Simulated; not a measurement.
# Na2H2, r2SCAN: a self-consistent calculation at fixed positions

Program: an electronic-structure code (development build), plane waves with its own PAW datasets. The cell is disordered. It was generated, and needn't be a real material.

## Input

Lengths are in Å, energies in eV and positions fractional. Keys for the starting density, mixing and convergence are left out.

```yaml
crystal:
  lattice:
    - [3.490641, -0.586339, -0.632476]
    - [-0.475185, 4.655261, -0.351128]
    - [0.497062, -0.142211, 3.763825]
  atoms:
    - { symbol: Na, position: [0.613645, 0.715862, 0.575484] }
    - { symbol: Na, position: [0.944983, 0.238544, 0.161716] }
    - { symbol: H, position: [0.971399, 0.756479, 0.080311] }
    - { symbol: H, position: [0.348663, 0.954471, 0.032468] }
kpoints:
  mp_grid: { grid: [5, 4, 5], shift: [0.5, 0.5, 0.5] }
magnetization:
  spin_polarized: false
scf:
  occupations: { method: fermi_dirac }
  lower_state_search: "off"
hamiltonian:
  pseudopotentials: { kind: paw }
  xc: r2scan
basis:
  ecutwfc: 500
```

## Result

- Free energy: -3007.9181 eV per cell, -751.9795 eV per atom (its zero depends on the PAW datasets)
- Energy extrapolated to zero smearing: -3007.9112 eV per cell
- Valence electrons: 20
- k-points at the start of the run: 50
- Spin: not polarised

Electrons near each atom are the smooth valence density's integral over a sphere (radii in Å: Na 1.40, H 0.66). The spheres may overlap, only waves up to 11 Å⁻¹ are summed, and the values aren't ionic charges.

| Atom | Electrons |
|---|---|
| Na 1 | 8.28 |
| Na 2 | 8.32 |
| H 3 | 0.60 |
| H 4 | 0.59 |

Long-wave Fourier components of the smooth valence density, as its integral over the cell times exp(-iG·r), in electrons:

| h k l | d, Å | Re | Im |
|---|---|---|---|
| 0 1 0 | 4.503 | -0.11 | 1.03 |
| 0 0 1 | 3.759 | -0.85 | -3.47 |
| 1 0 0 | 3.474 | 1.51 | 6.59 |
| 1 -1 0 | 3.168 | 3.15 | 9.23 |
| 0 1 -1 | 3.106 | 10.5 | -7.36 |
| 0 1 1 | 2.707 | -5.76 | -9.27 |
| 1 0 -1 | 2.652 | 7.58 | 4.62 |
| 1 1 0 | 2.465 | -0.92 | -10.9 |
| 1 0 1 | 2.461 | 7.19 | -10.0 |
| 1 -1 1 | 2.459 | -2.58 | 2.61 |
| 1 -1 -1 | 2.388 | -8.37 | -4.55 |
| 0 2 0 | 2.252 | -11.1 | -3.02 |
| 1 1 -1 | 2.195 | 5.33 | 4.81 |
| 1 -2 0 | 2.156 | -4.09 | -6.58 |

This state isn't known to be the ground state.
